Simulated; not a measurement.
# La2GeMgO6, RPBE: a self-consistent calculation at fixed positions

Program: an electronic-structure code (development build), plane waves with its own PAW datasets. The cell is a slab in vacuum. It was generated, and needn't be a real material.

## Input

Lengths are in Å, energies in eV and positions fractional. Keys for the starting density, mixing and convergence are left out.

```yaml
crystal:
  lattice:
    - [5.477151, 0.0, 0.0]
    - [2.675187, -4.722129, 0.0]
    - [0.0, 0.0, 20.16940494]
  atoms:
    - { symbol: La, position: [0.964043, 0.970446, 0.5295023] }
    - { symbol: Ge, position: [0.65004, 0.618748, 0.47399164] }
    - { symbol: Mg, position: [0.269594, 0.338861, 0.57856962] }
    - { symbol: O, position: [0.754713, 0.801357, 0.4313402] }
    - { symbol: O, position: [0.951727, 0.437345, 0.51379332] }
    - { symbol: O, position: [0.484625, 0.943868, 0.54313359] }
    - { symbol: O, position: [0.306964, 0.788503, 0.44579849] }
    - { symbol: O, position: [0.767805, 0.4047, 0.42143038] }
    - { symbol: O, position: [0.460825, 0.435888, 0.52417156] }
    - { symbol: La, position: [0.317031, 0.256077, 0.43008872] }
kpoints:
  mp_grid: { grid: [4, 4, 1], shift: [0.0, 0.0, 0.0] }
magnetization:
  spin_polarized: false
scf:
  occupations: { method: fermi_dirac }
  lower_state_search: "off"
hamiltonian:
  pseudopotentials: { kind: paw }
  xc: rpbe
efield:
  axis: 3
  dipole_correction: true
basis:
  ecutwfc: 420
```

## Result

- Free energy: -22162.2627 eV per cell, -2216.2263 eV per atom (its zero depends on the PAW datasets)
- Energy extrapolated to zero smearing: -22162.2232 eV per cell
- Valence electrons: 82
- k-points at the start of the run: 10
- Spin: not polarised

Electrons near each atom are the smooth valence density's integral over a sphere (radii in Å: La 1.40, Ge 1.40, Mg 1.40, O 0.95). The spheres may overlap, only waves up to 11 Å⁻¹ are summed, and the values aren't ionic charges.

| Atom | Electrons |
|---|---|
| La 1 | 8.20 |
| Ge 2 | 17.80 |
| Mg 3 | 9.94 |
| O 4 | 5.87 |
| O 5 | 5.92 |
| O 6 | 5.66 |
| O 7 | 5.80 |
| O 8 | 6.04 |
| O 9 | 5.79 |
| La 10 | 8.19 |

Long-wave Fourier components of the smooth valence density, as its integral over the cell times exp(-iG·r), in electrons:

| h k l | d, Å | Re | Im |
|---|---|---|---|
| 0 0 1 | 20.169 | -76.5 | -4.53 |
| 0 0 2 | 10.085 | 61.7 | 7.80 |
| 0 0 3 | 6.723 | -41.5 | -8.87 |
| 0 0 4 | 5.042 | 20.6 | 7.62 |
| 1 0 0 | 4.766 | -10.7 | 2.11 |
| 0 1 0 | 4.722 | -12.6 | 0.43 |
| 1 1 0 | 4.710 | -10.4 | -9.20 |
| 1 0 1 | 4.638 | 16.0 | -1.33 |
| 1 0 -1 | 4.638 | 4.14 | -3.93 |
| 0 1 1 | 4.598 | 15.9 | 0.47 |
| 0 1 -1 | 4.598 | 7.91 | -3.09 |
| 1 1 1 | 4.587 | 3.45 | 8.42 |
| 1 1 -1 | 4.587 | 14.7 | 10.2 |
| 1 0 2 | 4.309 | -18.7 | 1.62 |

This state isn't known to be the ground state.
